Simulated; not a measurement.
# Li4Zn4P4Mg, a composed functional: a self-consistent calculation at fixed positions

Program: an electronic-structure code (development build), plane waves with its own PAW datasets. The cell is a crystal's, with a point defect. It was generated, and needn't be a real material.

## Input

Lengths are in Å, energies in eV and positions fractional. Keys for the starting density, mixing and convergence are left out.

```yaml
crystal:
  lattice:
    - [-2.893028, 2.923541, 5.988614]
    - [3.151927, -2.81976, 6.066173]
    - [3.089959, 2.939132, 0.09067]
  atoms:
    - { symbol: Li, position: [0.37156, 0.39301, 0.490184] }
    - { symbol: Li, position: [0.387512, 0.877078, 0.99703] }
    - { symbol: Li, position: [0.889726, 0.361093, 0.984534] }
    - { symbol: Li, position: [0.89015, 0.874446, 0.49283] }
    - { symbol: Zn, position: [0.134481, 0.113427, 0.513539] }
    - { symbol: Zn, position: [0.124981, 0.632988, 0.002161] }
    - { symbol: Zn, position: [0.656089, 0.123052, 0.012082] }
    - { symbol: Zn, position: [0.619594, 0.655191, 0.517279] }
    - { symbol: P, position: [0.998309, 0.995641, 0.03013] }
    - { symbol: P, position: [0.006365, 0.52635, 0.500354] }
    - { symbol: P, position: [0.500017, 0.992037, 0.529136] }
    - { symbol: P, position: [0.520924, 0.498406, 0.98925] }
    - { symbol: Mg, position: [0.278468, 0.226937, 0.010902] }
kpoints:
  mp_grid: { grid: [3, 3, 4], shift: [0.0, 0.0, 0.5] }
magnetization:
  spin_polarized: false
scf:
  occupations: { method: fermi_dirac }
  lower_state_search: "off"
hamiltonian:
  pseudopotentials: { kind: paw }
  xc: { exchange: r2scan, correlation: pbe }
total_charge: 1
basis:
  ecutwfc: 500
```

## Result

- Free energy: -19095.9900 eV per cell, -1468.9223 eV per atom (its zero depends on the PAW datasets)
- Energy extrapolated to zero smearing: -19095.9461 eV per cell
- Valence electrons: 89
- k-points at the start of the run: 18
- Spin: not polarised

Electrons near each atom are the smooth valence density's integral over a sphere (radii in Å: Li 1.40, Zn 1.40, P 1.39, Mg 1.40). The spheres may overlap, only waves up to 11 Å⁻¹ are summed, and the values aren't ionic charges.

| Atom | Electrons |
|---|---|
| Li 1 | 2.81 |
| Li 2 | 2.87 |
| Li 3 | 2.76 |
| Li 4 | 2.86 |
| Zn 5 | 11.21 |
| Zn 6 | 11.18 |
| Zn 7 | 11.21 |
| Zn 8 | 11.16 |
| P 9 | 4.58 |
| P 10 | 4.47 |
| P 11 | 4.55 |
| P 12 | 4.45 |
| Mg 13 | 9.04 |

Long-wave Fourier components of the smooth valence density, as its integral over the cell times exp(-iG·r), in electrons:

| h k l | d, Å | Re | Im |
|---|---|---|---|
| 0 1 0 | 6.904 | 3.93 | -5.56 |
| 1 0 0 | 6.796 | -0.42 | -8.09 |
| 1 1 0 | 6.023 | -7.58 | 0.50 |
| 0 0 1 | 4.256 | 8.13 | 0.68 |
| 1 -1 0 | 4.163 | 7.55 | -0.27 |
| 0 1 1 | 3.734 | -1.15 | -10.4 |
| 1 2 0 | 3.641 | 1.22 | 2.75 |
| 1 0 -1 | 3.635 | 0.68 | -4.28 |
| 2 1 0 | 3.593 | 0.85 | 11.2 |
| 1 0 1 | 3.580 | 0.15 | -5.88 |
| 1 1 1 | 3.546 | 8.10 | 27.3 |
| 0 1 -1 | 3.522 | 1.13 | -8.67 |
| 0 2 0 | 3.452 | -0.48 | -30.0 |
| 1 1 -1 | 3.409 | 1.43 | 27.9 |

This state isn't known to be the ground state.
